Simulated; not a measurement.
# TlBr2, r2SCAN: a self-consistent calculation at fixed positions

Program: an electronic-structure code (development build), plane waves with its own PAW datasets. The cell is a crystal's, with a point defect. It was generated, and needn't be a real material.

## Input

Lengths are in Å, energies in eV and positions fractional. Keys for the starting density, mixing and convergence are left out.

```yaml
crystal:
  lattice:
    - [4.069688, -0.051138, -4.134078]
    - [-0.038085, 4.09376, 0.013052]
    - [4.042783, -0.025033, 4.107172]
  atoms:
    - { symbol: Tl, position: [0.463971, 0.050188, 0.503599] }
    - { symbol: Br, position: [0.990542, 0.473448, 0.570983] }
    - { symbol: Br, position: [0.463769, 0.535329, 0.020641] }
kpoints:
  mp_grid: { grid: [3, 5, 3], shift: [0.0, 0.5, 0.0] }
magnetization:
  spin_polarized: false
scf:
  occupations: { method: fermi_dirac }
  lower_state_search: "off"
hamiltonian:
  pseudopotentials: { kind: paw }
  xc: r2scan
basis:
  ecutwfc: 500
```

## Result

- Free energy: -17045.2703 eV per cell, -5681.7568 eV per atom (its zero depends on the PAW datasets)
- Energy extrapolated to zero smearing: -17045.1795 eV per cell
- Valence electrons: 27
- k-points at the start of the run: 23
- Spin: not polarised

Electrons near each atom are the smooth valence density's integral over a sphere (radii in Å: Tl 1.40, Br 1.40). The spheres may overlap, only waves up to 11 Å⁻¹ are summed, and the values aren't ionic charges.

| Atom | Electrons |
|---|---|
| Tl 1 | 11.05 |
| Br 2 | 5.89 |
| Br 3 | 5.89 |

Long-wave Fourier components of the smooth valence density, as its integral over the cell times exp(-iG·r), in electrons:

| h k l | d, Å | Re | Im |
|---|---|---|---|
| 1 0 0 | 5.800 | -10.1 | -3.28 |
| 0 0 1 | 5.762 | -9.94 | 1.90 |
| 1 0 -1 | 4.120 | 0.71 | -1.45 |
| 0 1 0 | 4.093 | -0.08 | -2.52 |
| 1 0 1 | 4.056 | 0.34 | 3.00 |
| 1 -1 0 | 3.373 | -6.94 | -2.10 |
| 0 1 -1 | 3.351 | -7.97 | 4.46 |
| 0 1 1 | 3.323 | -7.11 | 2.79 |
| 1 1 0 | 3.317 | -7.50 | -0.05 |
| 1 -1 -1 | 2.913 | 10.4 | 5.90 |
| 1 -1 1 | 2.908 | 10.6 | 2.76 |
| 2 0 0 | 2.900 | 11.0 | 4.39 |
| 1 1 -1 | 2.895 | 11.3 | 1.52 |
| 0 0 2 | 2.881 | 10.8 | -3.00 |

This state isn't known to be the ground state.
